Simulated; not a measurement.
# F6AsK, a composed functional: a self-consistent calculation at fixed positions

Program: an electronic-structure code (development build), plane waves with its own PAW datasets. The cell is strained, with displaced atoms. It was generated, and needn't be a real material.

## Input

Lengths are in Å, energies in eV and positions fractional. Keys for the starting density, mixing and convergence are left out.

```yaml
crystal:
  lattice:
    - [3.773195, 2.263404, 2.295535]
    - [-3.819083, 2.106771, 2.503321]
    - [-0.158592, -4.214411, 2.262351]
  atoms:
    - { symbol: F, position: [0.266517, 0.270754, 0.926638] }
    - { symbol: F, position: [0.925217, 0.262101, 0.259018] }
    - { symbol: F, position: [0.255459, 0.923824, 0.256393] }
    - { symbol: F, position: [0.068234, 0.730585, 0.729185] }
    - { symbol: F, position: [0.736914, 0.73248, 0.066606] }
    - { symbol: F, position: [0.729835, 0.078438, 0.733639] }
    - { symbol: As, position: [0.993033, 0.003776, 0.00305] }
    - { symbol: K, position: [0.50381, 0.495212, 0.498788] }
kpoints:
  mp_grid: { grid: [4, 4, 4], shift: [0.0, 0.0, 0.0] }
magnetization:
  spin_polarized: false
scf:
  occupations: { method: tetrahedron }
  lower_state_search: "off"
hamiltonian:
  pseudopotentials: { kind: paw }
  xc: { exchange: { b88: 0.58, pbe: 0.42 }, correlation: pbe }
basis:
  ecutwfc: 420
```

## Result

- Free energy: -11260.0574 eV per cell, -1407.5072 eV per atom (its zero depends on the PAW datasets)
- Valence electrons: 66
- k-points at the start of the run: 36
- Spin: not polarised

Electrons near each atom are the smooth valence density's integral over a sphere (radii in Å: F 0.96, As 1.40, K 1.40). The spheres may overlap, only waves up to 11 Å⁻¹ are summed, and the values aren't ionic charges.

| Atom | Electrons |
|---|---|
| F 1 | 6.69 |
| F 2 | 6.71 |
| F 3 | 6.77 |
| F 4 | 6.67 |
| F 5 | 6.72 |
| F 6 | 6.74 |
| As 7 | 16.21 |
| K 8 | 7.82 |

Long-wave Fourier components of the smooth valence density, as its integral over the cell times exp(-iG·r), in electrons:

| h k l | d, Å | Re | Im |
|---|---|---|---|
| 0 1 0 | 4.914 | 13.8 | -0.57 |
| 1 0 0 | 4.771 | 14.5 | 0.86 |
| 0 0 1 | 4.631 | 14.6 | -0.06 |
| 1 -1 0 | 3.789 | 16.3 | 0.05 |
| 1 0 -1 | 3.785 | 16.6 | 0.94 |
| 0 1 -1 | 3.646 | 16.0 | 0.34 |
| 0 1 1 | 3.149 | 12.2 | -0.75 |
| 1 1 0 | 3.147 | 12.5 | 0.82 |
| 1 -1 -1 | 3.038 | 15.4 | 1.52 |
| 1 0 1 | 2.998 | 11.5 | -0.42 |
| 1 1 -1 | 2.961 | 15.3 | 0.89 |
| 1 -1 1 | 2.837 | 14.9 | 0.47 |
| 0 2 0 | 2.457 | -0.81 | -0.48 |
| 2 0 0 | 2.386 | -0.46 | 0.13 |

This state isn't known to be the ground state.
